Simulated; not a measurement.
# Mn2Sn2In6, r2SCAN: a self-consistent calculation at fixed positions

Program: an electronic-structure code (development build), plane waves with its own PAW datasets. The cell is a known structure type with other elements put in, at an estimated volume. It was generated, and needn't be a real material.

## Input

Lengths are in Å, energies in eV and positions fractional. Keys for the starting density, mixing and convergence are left out.

```yaml
crystal:
  lattice:
    - [0.0, -3.67026, 5.354669]
    - [3.030185, -2.070933, -5.354669]
    - [3.923726, 2.070933, 5.354669]
  atoms:
    - { symbol: Mn, position: [0.6383, 0.3617, 0.0851] }
    - { symbol: Mn, position: [0.3617, 0.6383, 0.9149] }
    - { symbol: Sn, position: [0.8488, 0.1512, 0.4536] }
    - { symbol: Sn, position: [0.1512, 0.8488, 0.5464] }
    - { symbol: In, position: [0.04, 0.557, 0.744] }
    - { symbol: In, position: [0.443, 0.227, 0.744] }
    - { symbol: In, position: [0.773, 0.96, 0.744] }
    - { symbol: In, position: [0.96, 0.443, 0.256] }
    - { symbol: In, position: [0.557, 0.773, 0.256] }
    - { symbol: In, position: [0.227, 0.04, 0.256] }
kpoints:
  mp_grid: { grid: [4, 4, 3], shift: [0.0, 0.0, 0.5] }
magnetization:
  spin_polarized: false
scf:
  occupations: { method: fermi_dirac }
  lower_state_search: "off"
hamiltonian:
  pseudopotentials: { kind: paw }
  xc: r2scan
basis:
  ecutwfc: 500
```

## Result

- Free energy: -53542.0271 eV per cell, -5354.2027 eV per atom (its zero depends on the PAW datasets)
- Energy extrapolated to zero smearing: -53541.7991 eV per cell
- Valence electrons: 136
- k-points at the start of the run: 26
- Spin: not polarised

Electrons near each atom are the smooth valence density's integral over a sphere (radii in Å: Mn 1.40, Sn 1.40, In 1.40). The spheres may overlap, only waves up to 11 Å⁻¹ are summed, and the values aren't ionic charges.

| Atom | Electrons |
|---|---|
| Mn 1 | 14.42 |
| Mn 2 | 14.42 |
| Sn 3 | 13.03 |
| Sn 4 | 13.03 |
| In 5 | 11.76 |
| In 6 | 11.76 |
| In 7 | 11.76 |
| In 8 | 11.76 |
| In 9 | 11.76 |
| In 10 | 11.76 |

Long-wave Fourier components of the smooth valence density, as its integral over the cell times exp(-iG·r), in electrons:

| h k l | d, Å | Re | Im |
|---|---|---|---|
| 0 0 1 | 5.857 | -1.94 | 0.00 |
| 1 0 0 | 5.355 | -0.04 | 0.00 |
| 0 1 0 | 5.355 | -0.04 | 0.00 |
| 1 -1 1 | 5.355 | -0.04 | 0.00 |
| 1 0 1 | 4.736 | -19.3 | 0.00 |
| 1 -1 0 | 4.736 | -19.3 | 0.00 |
| 0 1 -1 | 4.736 | -19.3 | 0.00 |
| 0 1 1 | 3.462 | -29.4 | 0.00 |
| 1 0 -1 | 3.462 | -29.4 | 0.00 |
| 1 -1 2 | 3.462 | -29.4 | 0.00 |
| 2 -1 1 | 3.246 | 16.6 | 0.00 |
| 1 1 0 | 3.246 | 16.6 | 0.00 |
| 1 -2 1 | 3.246 | 16.6 | 0.00 |
| 1 0 2 | 2.980 | 5.84 | 0.00 |

This state isn't known to be the ground state.
